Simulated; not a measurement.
# In4, PBEsol: a self-consistent calculation at fixed positions

Program: an electronic-structure code (development build), plane waves with its own PAW datasets. The cell is a known structure type with other elements put in, then strained and with its atoms displaced. It was generated, and needn't be a real material.

## Input

Lengths are in Å, energies in eV and positions fractional. Keys for the starting density, mixing and convergence are left out.

```yaml
crystal:
  lattice:
    - [4.57436, -0.086407, -0.03907]
    - [2.395937, -5.883548, 0.104692]
    - [0.036904, 0.093227, -4.249471]
  atoms:
    - { symbol: In, position: [0.147442, 0.708235, 0.75061] }
    - { symbol: In, position: [0.861314, 0.276834, 0.262858] }
    - { symbol: In, position: [0.445927, 0.145655, 0.746073] }
    - { symbol: In, position: [0.586841, 0.848017, 0.261537] }
kpoints:
  mp_grid: { grid: [4, 3, 4], shift: [0.5, 0.0, 0.0] }
magnetization:
  spin_polarized: false
scf:
  occupations: { method: fermi_dirac }
  lower_state_search: "off"
hamiltonian:
  pseudopotentials: { kind: paw }
  xc: pbesol
basis:
  ecutwfc: 420
```

## Result

- Free energy: -22100.9762 eV per cell, -5525.2441 eV per atom (its zero depends on the PAW datasets)
- Energy extrapolated to zero smearing: -22100.9417 eV per cell
- Valence electrons: 52
- k-points at the start of the run: 24
- Spin: not polarised

Electrons near each atom are the smooth valence density's integral over a sphere (radii in Å: In 1.40). The spheres may overlap, only waves up to 11 Å⁻¹ are summed, and the values aren't ionic charges.

| Atom | Electrons |
|---|---|
| In 1 | 11.33 |
| In 2 | 11.34 |
| In 3 | 11.51 |
| In 4 | 11.51 |

Long-wave Fourier components of the smooth valence density, as its integral over the cell times exp(-iG·r), in electrons:

| h k l | d, Å | Re | Im |
|---|---|---|---|
| 0 1 0 | 5.833 | 8.32 | 0.04 |
| 1 1 0 | 4.312 | -4.81 | 1.65 |
| 0 0 1 | 4.246 | -1.66 | 0.05 |
| 1 0 0 | 4.202 | -5.31 | 1.44 |
| 0 1 -1 | 3.506 | 2.50 | 0.87 |
| 0 1 1 | 3.364 | -3.19 | -0.12 |
| 1 0 1 | 3.037 | 18.6 | -1.72 |
| 1 1 1 | 3.027 | -18.6 | 0.97 |
| 1 1 -1 | 3.024 | 19.1 | 0.23 |
| 1 2 0 | 3.019 | -15.6 | -0.76 |
| 1 0 -1 | 2.939 | -17.5 | 0.28 |
| 0 2 0 | 2.917 | -17.5 | -1.41 |
| 1 -1 0 | 2.908 | -15.9 | 1.32 |
| 1 2 -1 | 2.486 | 18.4 | 0.17 |

This state isn't known to be the ground state.
